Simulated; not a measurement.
# TiO3Na, PBE0: a self-consistent calculation at fixed positions

Program: an electronic-structure code (development build), plane waves with its own PAW datasets. The cell is a known structure type with other elements put in, then strained and with its atoms displaced. It was generated, and needn't be a real material.

## Input

Lengths are in Å, energies in eV and positions fractional. Keys for the starting density, mixing and convergence are left out.

```yaml
crystal:
  lattice:
    - [3.679471, 0.043595, -0.071066]
    - [0.043595, 3.715024, -0.044838]
    - [-0.071066, -0.044838, 3.678814]
  atoms:
    - { symbol: Ti, position: [0.494654, 0.510395, 0.507789], spin: 1.0 }
    - { symbol: O, position: [0.48462, 0.516704, 0.985989] }
    - { symbol: O, position: [0.019826, 0.482673, 0.479888] }
    - { symbol: O, position: [0.467581, 0.028567, 0.510958] }
    - { symbol: Na, position: [0.031934, 0.97017, 0.984346] }
kpoints:
  mp_grid: { grid: [5, 5, 5], shift: [0, 0, 0] }
magnetization:
  spin_polarized: true
scf:
  occupations: { method: fermi_dirac }
hamiltonian:
  pseudopotentials: { kind: paw }
  xc: pbe0
basis:
  ecutwfc: 420
```

## Result

- Free energy: -5690.2360 eV per cell, -1138.0472 eV per atom (its zero depends on the PAW datasets)
- Energy extrapolated to zero smearing: -5690.2322 eV per cell
- Valence electrons: 39
- k-points at the start of the run: 63
- Spin: collinear
- Total spin moment of the cell: about 1.0 μB

Electrons near each atom are the smooth valence density's integral over a sphere (radii in Å: Ti 1.40, O 0.95, Na 1.40). The spheres may overlap, only waves up to 11 Å⁻¹ are summed, and the values aren't ionic charges. The spin moments are the program's own, from other spheres that don't overlap.

| Atom | Electrons | Spin moment, μB |
|---|---|---|
| Ti 1 | 13.32 | -0.07 |
| O 2 | 5.83 | 0.21 |
| O 3 | 5.78 | 0.38 |
| O 4 | 5.76 | 0.41 |
| Na 5 | 8.39 | 0.00 |

Long-wave Fourier components of the smooth valence density, as its integral over the cell times exp(-iG·r), in electrons:

| h k l | d, Å | Re | Im |
|---|---|---|---|
| 0 1 0 | 3.713 | -6.28 | 0.97 |
| 1 0 0 | 3.677 | -6.15 | -3.86 |
| 0 0 1 | 3.676 | -5.90 | 1.28 |
| 1 0 -1 | 2.651 | 8.28 | 0.78 |
| 0 1 -1 | 2.644 | 8.70 | 1.66 |
| 1 1 0 | 2.643 | 8.65 | -0.35 |
| 1 -1 0 | 2.583 | 8.30 | -1.51 |
| 0 1 1 | 2.582 | 8.19 | 3.03 |
| 1 0 1 | 2.551 | 8.42 | -0.94 |
| 1 1 -1 | 2.192 | 10.5 | -1.27 |
| 1 -1 -1 | 2.124 | 9.16 | -2.72 |
| 1 -1 1 | 2.103 | 9.69 | -0.24 |
| 1 1 1 | 2.102 | 10.1 | 1.33 |
| 0 2 0 | 1.857 | 16.9 | 0.33 |

This state isn't known to be the ground state. A hybrid can settle in a wrong state on a partly filled d or f shell, so these values are doubtful.
